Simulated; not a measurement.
# MnOH4, PBE: a self-consistent calculation at fixed positions

Program: an electronic-structure code (development build), plane waves with its own PAW datasets. The system is an isolated atom, molecule or cluster in a periodic box.

## Input

Lengths are in Å, energies in eV and positions fractional. Keys for the starting density, mixing and convergence are left out.

```yaml
crystal:
  lattice:
    - [14.5354, 0.0, 0.0]
    - [0.0, 14.184355, 0.0]
    - [0.0, 0.0, 15.037982]
  atoms:
    - { symbol: Mn, position: [0.525557143, 0.496349643, 0.515696499] }
    - { symbol: O, position: [0.420486818, 0.540046872, 0.453646195] }
    - { symbol: H, position: [0.408442217, 0.513529222, 0.394791731] }
    - { symbol: H, position: [0.497100563, 0.447026297, 0.605208269] }
    - { symbol: H, position: [0.591557783, 0.581449368, 0.534470048] }
    - { symbol: H, position: [0.577771181, 0.418550632, 0.453294749] }
kpoints:
  mp_grid: { grid: [1, 1, 1], shift: [0.0, 0.0, 0.0] }
magnetization:
  spin_polarized: false
scf:
  occupations: { method: fermi_dirac, width: 0.0317 }
  lower_state_search: "off"
hamiltonian:
  pseudopotentials: { kind: paw }
  xc: pbe
total_charge: -1
basis:
  ecutwfc: 420
```

## Result

- Free energy: -4527.9617 eV per cell, -754.6603 eV per atom (its zero depends on the PAW datasets)
- Energy extrapolated to zero smearing: -4527.9537 eV per cell
- Valence electrons: 26
- k-points at the start of the run: 1
- Spin: not polarised

Electrons near each atom are the smooth valence density's integral over a sphere (radii in Å: Mn 1.40, O 0.95, H 0.66). The spheres may overlap, only waves up to 11 Å⁻¹ are summed, and the values aren't ionic charges.

| Atom | Electrons |
|---|---|
| Mn 1 | 14.87 |
| O 2 | 5.77 |
| H 3 | 1.03 |
| H 4 | 0.69 |
| H 5 | 0.69 |
| H 6 | 0.66 |

Long-wave Fourier components of the smooth valence density, as its integral over the cell times exp(-iG·r), in electrons:

| h k l | d, Å | Re | Im |
|---|---|---|---|
| 0 0 1 | 15.038 | -24.6 | -0.23 |
| 1 0 0 | 14.535 | -23.9 | 0.07 |
| 0 1 0 | 14.184 | -24.8 | 0.91 |
| 1 0 1 | 10.451 | 21.5 | -0.27 |
| 1 0 -1 | 10.451 | 24.0 | -0.17 |
| 0 1 1 | 10.318 | 24.0 | -0.72 |
| 0 1 -1 | 10.318 | 23.0 | -1.12 |
| 1 1 0 | 10.152 | 23.7 | -0.67 |
| 1 -1 0 | 10.152 | 22.1 | 0.67 |
| 1 1 1 | 8.414 | -21.8 | 0.50 |
| 1 1 -1 | 8.414 | -23.3 | 1.16 |
| 1 -1 1 | 8.414 | -19.3 | -0.08 |
| 1 -1 -1 | 8.414 | -22.7 | -1.01 |
| 0 0 2 | 7.519 | 21.1 | 0.46 |

This state isn't known to be the ground state.
